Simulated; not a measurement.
# PtRb2Cl6, BLYP: a self-consistent calculation at fixed positions

Program: an electronic-structure code (development build), plane waves with its own PAW datasets. The cell is strained, with displaced atoms. It was generated, and needn't be a real material.

## Input

Lengths are in Å, energies in eV and positions fractional. Keys for the starting density, mixing and convergence are left out.

```yaml
crystal:
  lattice:
    - [0.019973, 5.119549, 5.103662]
    - [5.150532, 0.007939, 5.115695]
    - [5.143532, 5.124582, 0.01494]
  atoms:
    - { symbol: Pt, position: [0.005278, 0.001965, 0.988233] }
    - { symbol: Rb, position: [0.261841, 0.251997, 0.259448] }
    - { symbol: Rb, position: [0.749039, 0.751126, 0.75358] }
    - { symbol: Cl, position: [0.768059, 0.239105, 0.223282] }
    - { symbol: Cl, position: [0.238974, 0.766435, 0.227803] }
    - { symbol: Cl, position: [0.237035, 0.744045, 0.776282] }
    - { symbol: Cl, position: [0.761334, 0.245402, 0.768496] }
    - { symbol: Cl, position: [0.232249, 0.246318, 0.777492] }
    - { symbol: Cl, position: [0.77602, 0.754657, 0.240627] }
kpoints:
  mp_grid: { grid: [3, 3, 3], shift: [0.5, 0.5, 0.5] }
magnetization:
  spin_polarized: false
scf:
  occupations: { method: fermi_dirac }
  lower_state_search: "off"
hamiltonian:
  pseudopotentials: { kind: paw }
  xc: blyp
basis:
  ecutwfc: 420
```

## Result

- Free energy: -25627.1566 eV per cell, -2847.4618 eV per atom (its zero depends on the PAW datasets)
- Energy extrapolated to zero smearing: -25627.1563 eV per cell
- Valence electrons: 78
- k-points at the start of the run: 14
- Spin: not polarised

Electrons near each atom are the smooth valence density's integral over a sphere (radii in Å: Pt 1.40, Rb 1.40, Cl 1.28). The spheres may overlap, only waves up to 11 Å⁻¹ are summed, and the values aren't ionic charges.

| Atom | Electrons |
|---|---|
| Pt 1 | 16.86 |
| Rb 2 | 7.43 |
| Rb 3 | 7.43 |
| Cl 4 | 6.17 |
| Cl 5 | 6.17 |
| Cl 6 | 6.17 |
| Cl 7 | 6.19 |
| Cl 8 | 6.17 |
| Cl 9 | 6.16 |

Long-wave Fourier components of the smooth valence density, as its integral over the cell times exp(-iG·r), in electrons:

| h k l | d, Å | Re | Im |
|---|---|---|---|
| 1 1 1 | 5.927 | 19.4 | 0.30 |
| 0 1 0 | 5.915 | 16.7 | -0.20 |
| 0 0 1 | 5.904 | 19.9 | 1.07 |
| 1 0 0 | 5.897 | 18.4 | -0.55 |
| 0 1 1 | 5.137 | 12.8 | 0.04 |
| 1 0 1 | 5.118 | 12.8 | 0.39 |
| 1 1 0 | 5.102 | 12.7 | 0.21 |
| 1 1 2 | 3.630 | 14.0 | -1.45 |
| 1 2 1 | 3.630 | 13.7 | -1.33 |
| 1 -1 0 | 3.621 | 13.7 | -0.42 |
| 2 1 1 | 3.614 | 13.9 | 0.13 |
| 0 1 -1 | 3.612 | 13.8 | -0.36 |
| 1 0 -1 | 3.611 | 14.2 | -1.48 |
| 1 2 2 | 3.102 | 9.44 | 0.84 |

This state isn't known to be the ground state.
